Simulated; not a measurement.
# Sr2F2Bi2S4, r2SCAN: a self-consistent calculation at fixed positions

Program: an electronic-structure code (development build), plane waves with its own PAW datasets. The cell is strained, with displaced atoms. It was generated, and needn't be a real material.

## Input

Lengths are in Å, energies in eV and positions fractional. Keys for the starting density, mixing and convergence are left out.

```yaml
crystal:
  lattice:
    - [4.034273, 0.001212, 1.9e-05]
    - [0.001212, 4.035676, 0.000277]
    - [6.4e-05, 0.00094, 13.66838]
  atoms:
    - { symbol: Sr, position: [0.236541, 0.242116, 0.103032] }
    - { symbol: Sr, position: [0.763128, 0.751994, 0.894522] }
    - { symbol: F, position: [0.738298, 0.255507, 0.99476] }
    - { symbol: F, position: [0.243846, 0.75123, 0.001539] }
    - { symbol: Bi, position: [0.253079, 0.24954, 0.627369] }
    - { symbol: Bi, position: [0.757143, 0.756086, 0.371442] }
    - { symbol: S, position: [0.241136, 0.263189, 0.381067] }
    - { symbol: S, position: [0.751772, 0.727687, 0.6181] }
    - { symbol: S, position: [0.247091, 0.263191, 0.811141] }
    - { symbol: S, position: [0.748534, 0.757723, 0.180377] }
kpoints:
  mp_grid: { grid: [5, 5, 2], shift: [0.0, 0.0, 0.5] }
magnetization:
  spin_polarized: false
scf:
  occupations: { method: gaussian, width: 0.0506 }
  lower_state_search: "off"
hamiltonian:
  pseudopotentials: { kind: paw }
  xc: r2scan
basis:
  ecutwfc: 500
```

## Result

- Free energy: -37189.0312 eV per cell, -3718.9031 eV per atom (its zero depends on the PAW datasets)
- Energy extrapolated to zero smearing: -37189.0312 eV per cell
- Valence electrons: 88
- k-points at the start of the run: 25
- Spin: not polarised

Electrons near each atom are the smooth valence density's integral over a sphere (radii in Å: Sr 1.40, F 0.96, Bi 1.40, S 1.32). The spheres may overlap, only waves up to 11 Å⁻¹ are summed, and the values aren't ionic charges.

| Atom | Electrons |
|---|---|
| Sr 1 | 8.05 |
| Sr 2 | 8.05 |
| F 3 | 6.76 |
| F 4 | 6.76 |
| Bi 5 | 12.65 |
| Bi 6 | 12.61 |
| S 7 | 5.27 |
| S 8 | 5.27 |
| S 9 | 5.37 |
| S 10 | 5.34 |

Long-wave Fourier components of the smooth valence density, as the integral over the cell of the density times exp(-iG·r), in electrons:

| h k l | d, Å | Re | Im |
|---|---|---|---|
| 0 0 1 | 13.668 | 5.15 | 0.30 |
| 0 0 2 | 6.834 | 10.5 | -0.03 |
| 0 0 3 | 4.556 | 20.6 | -0.10 |
| 0 1 0 | 4.036 | -0.37 | -0.02 |
| 1 0 0 | 4.034 | 1.37 | -0.01 |
| 0 1 1 | 3.871 | 9.35 | -0.79 |
| 0 1 -1 | 3.870 | -8.50 | 1.20 |
| 1 0 1 | 3.869 | 8.63 | -0.33 |
| 1 0 -1 | 3.869 | -8.16 | 0.65 |
| 0 1 2 | 3.475 | -16.6 | -0.02 |
| 0 1 -2 | 3.475 | 16.5 | 0.02 |
| 1 0 2 | 3.474 | -17.5 | 0.72 |
| 1 0 -2 | 3.474 | 17.5 | -0.78 |
| 0 0 4 | 3.417 | -21.7 | -0.12 |

This state isn't known to be the ground state.
